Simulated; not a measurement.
# Ga2W, r2SCAN: a self-consistent calculation at fixed positions

Program: an electronic-structure code (development build), plane waves with its own PAW datasets. The cell is a known structure type with other elements put in, at an estimated volume. It was generated, and needn't be a real material.

## Input

Lengths are in Å, energies in eV and positions fractional. Keys for the starting density, mixing and convergence are left out.

```yaml
crystal:
  lattice:
    - [0.0, 3.343631, 0.0]
    - [3.343631, 0.0, 0.0]
    - [1.671816, 1.671816, -4.073106]
  atoms:
    - { symbol: Ga, position: [0.3347, 0.3347, 0.3306] }
    - { symbol: Ga, position: [0.6653, 0.6653, 0.6694] }
    - { symbol: W, position: [0.0, 0.0, 0.0] }
kpoints:
  mp_grid: { grid: [6, 6, 5], shift: [0.5, 0.5, 0.5] }
magnetization:
  spin_polarized: false
scf:
  occupations: { method: fermi_dirac, width: 0.0571 }
  lower_state_search: "off"
hamiltonian:
  pseudopotentials: { kind: paw }
  xc: r2scan
basis:
  ecutwfc: 500
```

## Result

- Free energy: -17976.8639 eV per cell, -5992.2880 eV per atom (its zero depends on the PAW datasets)
- Energy extrapolated to zero smearing: -17976.8503 eV per cell
- Valence electrons: 40
- k-points at the start of the run: 54
- Spin: not polarised

Electrons near each atom are the smooth valence density's integral over a sphere (radii in Å: Ga 1.40, W 1.40). The spheres may overlap, only waves up to 11 Å⁻¹ are summed, and the values aren't ionic charges.

| Atom | Electrons |
|---|---|
| Ga 1 | 12.44 |
| Ga 2 | 12.44 |
| W 3 | 12.49 |

Long-wave Fourier components of the smooth valence density, as its integral over the cell times exp(-iG·r), in electrons:

| h k l | d, Å | Re | Im |
|---|---|---|---|
| 0 0 1 | 4.073 | -0.44 | 0.00 |
| 0 1 0 | 3.093 | -1.79 | 0.00 |
| 0 1 1 | 3.093 | -1.79 | 0.00 |
| 1 0 0 | 3.093 | -1.79 | 0.00 |
| 1 0 1 | 3.093 | -1.79 | 0.00 |
| 1 1 1 | 2.364 | 20.9 | 0.00 |
| 1 -1 0 | 2.364 | 20.9 | 0.00 |
| 0 1 -1 | 2.108 | 18.7 | 0.00 |
| 1 0 2 | 2.108 | 18.7 | 0.00 |
| 1 0 -1 | 2.108 | 18.7 | 0.00 |
| 0 1 2 | 2.108 | 18.7 | 0.00 |
| 1 1 0 | 2.045 | -2.81 | 0.00 |
| 1 1 2 | 2.045 | -2.81 | 0.00 |
| 1 -1 1 | 2.045 | -2.81 | 0.00 |

This state isn't known to be the ground state.
